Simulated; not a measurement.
# In2N3Lu3Ni2, PBE: a self-consistent calculation at fixed positions

Program: an electronic-structure code (development build), plane waves with its own PAW datasets. The cell is a known structure type with other elements put in, then strained and with its atoms displaced. It was generated, and needn't be a real material.

## Input

Lengths are in Å, energies in eV and positions fractional. Keys for the starting density, mixing and convergence are left out.

```yaml
crystal:
  lattice:
    - [0.00437, 3.611367, 0.071729]
    - [3.778195, 0.00437, -0.072888]
    - [2.097662, 1.60477, -10.832996]
  atoms:
    - { symbol: In, position: [0.209199, 0.20597, 0.602915] }
    - { symbol: In, position: [0.806157, 0.816236, 0.395499] }
    - { symbol: "N", position: [0.116037, 0.122977, 0.769467] }
    - { symbol: "N", position: [0.879823, 0.885765, 0.227779] }
    - { symbol: Lu, position: [0.36893, 0.371484, 0.254263] }
    - { symbol: Lu, position: [0.640559, 0.620608, 0.746386] }
    - { symbol: "N", position: [0.497562, 0.489763, 0.001096] }
    - { symbol: Lu, position: [0.993645, 0.00436, 0.001123] }
    - { symbol: Ni, position: [0.253968, 0.758444, 0.499738] }
    - { symbol: Ni, position: [0.744838, 0.239519, 0.502525] }
kpoints:
  mp_grid: { grid: [5, 5, 2], shift: [0.0, 0.5, 0.0] }
magnetization:
  spin_polarized: false
scf:
  occupations: { method: fermi_dirac }
  lower_state_search: "off"
hamiltonian:
  pseudopotentials: { kind: paw }
  xc: pbe
basis:
  ecutwfc: 420
```

## Result

- Free energy: -68220.6081 eV per cell, -6822.0608 eV per atom (its zero depends on the PAW datasets)
- Energy extrapolated to zero smearing: -68220.5409 eV per cell
- Valence electrons: 152
- k-points at the start of the run: 26
- Spin: not polarised

Electrons near each atom are the smooth valence density's integral over a sphere (radii in Å: In 1.40, N 1.02, Lu 1.40, Ni 1.38). The spheres may overlap, only waves up to 11 Å⁻¹ are summed, and the values aren't ionic charges.

| Atom | Electrons |
|---|---|
| In 1 | 13.24 |
| In 2 | 13.14 |
| N 3 | 4.95 |
| N 4 | 4.94 |
| Lu 5 | 22.83 |
| Lu 6 | 22.83 |
| N 7 | 4.60 |
| Lu 8 | 22.72 |
| Ni 9 | 19.03 |
| Ni 10 | 19.03 |

Long-wave Fourier components of the smooth valence density, as its integral over the cell times exp(-iG·r), in electrons:

| h k l | d, Å | Re | Im |
|---|---|---|---|
| 0 0 1 | 10.820 | -25.8 | -0.04 |
| 0 0 2 | 5.410 | 12.8 | -0.76 |
| 0 1 1 | 3.744 | -1.26 | -1.97 |
| 0 1 0 | 3.696 | 1.66 | -2.04 |
| 0 0 3 | 3.607 | -0.48 | 0.15 |
| 1 0 0 | 3.583 | 0.23 | 1.25 |
| 1 0 1 | 3.538 | -0.38 | 1.34 |
| 0 1 2 | 3.400 | 25.3 | 0.47 |
| 0 1 -1 | 3.294 | 20.5 | 1.23 |
| 1 0 -1 | 3.279 | 25.6 | 0.69 |
| 1 0 2 | 3.179 | 21.2 | 0.02 |
| 0 1 3 | 2.901 | 42.8 | -1.34 |
| 1 0 -2 | 2.826 | 40.8 | -0.57 |
| 0 1 -2 | 2.793 | 45.5 | -0.66 |

This state isn't known to be the ground state.
